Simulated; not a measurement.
# Mn2O4Ni2, PBE +U: a self-consistent calculation at fixed positions

Program: an electronic-structure code (development build), plane waves with its own PAW datasets. The cell is a known structure type with other elements put in, at an estimated volume. It was generated, and needn't be a real material.

## Input

Lengths are in Å, energies in eV and positions fractional. Keys for the starting density, mixing and convergence are left out.

```yaml
crystal:
  lattice:
    - [0.0, -2.85295289, 4.74331259]
    - [0.67188437, -1.25832559, -2.3716563]
    - [5.0281806, 1.25832559, 2.3716563]
  atoms:
    - { symbol: Mn, position: [0.25, 0.5, 0.5], spin: 4.5 }
    - { symbol: Mn, position: [0.75, 0.5, 0.5], spin: 4.5 }
    - { symbol: O, position: [0.44, 0.12, 0.36] }
    - { symbol: O, position: [0.94, 0.12, 0.36] }
    - { symbol: O, position: [0.06, 0.88, 0.64] }
    - { symbol: O, position: [0.56, 0.88, 0.64] }
    - { symbol: Ni, position: [0.0, 0.0, 0.0], spin: -2.0 }
    - { symbol: Ni, position: [0.5, 0.0, 0.0], spin: -2.0 }
kpoints:
  mp_grid: { grid: [4, 7, 4], shift: [0.5, 0.5, 0.5] }
magnetization:
  spin_polarized: true
scf:
  occupations: { method: methfessel_paxton, width: 0.2301 }
hamiltonian:
  pseudopotentials: { kind: paw }
  xc: pbe
  hubbard:
    projectors: all-electron-ortho-atomic
    sites:
      - { species: Mn, l: d, u_eff: 1.6 }
      - { species: Ni, l: d, u_eff: 2.8 }
basis:
  ecutwfc: 420
```

## Result

- Free energy: -21737.5855 eV per cell, -2717.1982 eV per atom (its zero depends on the PAW datasets)
- Energy extrapolated to zero smearing: -21737.5872 eV per cell
- Valence electrons: 90
- k-points at the start of the run: 56 (the crystal's symmetry wasn't imposed)
- Spin: collinear
- Total spin moment of the cell: about 3.7 μB

Electrons near each atom are the smooth valence density's integral over a sphere (radii in Å: Mn 1.40, O 0.95, Ni 1.38). The spheres may overlap, only waves up to 11 Å⁻¹ are summed, and the values aren't ionic charges. The spin moments are the program's own, from other spheres that don't overlap.

| Atom | Electrons | Spin moment, μB |
|---|---|---|
| Mn 1 | 17.87 | 1.89 |
| Mn 2 | 17.88 | 1.86 |
| O 3 | 6.01 | 0.06 |
| O 4 | 6.01 | 0.06 |
| O 5 | 6.01 | 0.06 |
| O 6 | 6.01 | 0.06 |
| Ni 7 | 17.64 | -0.65 |
| Ni 8 | 17.64 | -0.65 |

Long-wave Fourier components of the smooth valence density, as its integral over the cell times exp(-iG·r), in electrons:

| h k l | d, Å | Re | Im |
|---|---|---|---|
| 0 0 1 | 5.471 | -7.34 | 0.00 |
| 0 0 2 | 2.736 | 42.5 | 0.00 |
| 1 -1 0 | 2.683 | 0.00 | -0.03 |
| 1 -1 1 | 2.683 | 0.00 | 0.03 |
| 1 0 2 | 2.534 | 0.00 | -0.04 |
| 2 0 0 | 2.372 | 17.0 | 0.00 |
| 0 1 0 | 2.372 | 17.0 | 0.00 |
| 2 -1 1 | 2.372 | 17.0 | 0.00 |
| 2 0 1 | 2.301 | 41.4 | 0.00 |
| 0 1 -1 | 2.301 | 41.4 | 0.00 |
| 2 -1 0 | 2.301 | 41.3 | 0.00 |
| 1 -1 2 | 2.205 | 0.00 | -0.03 |
| 2 0 -1 | 2.070 | 24.4 | 0.00 |
| 0 1 1 | 2.070 | 24.4 | 0.00 |

This state isn't known to be the ground state.
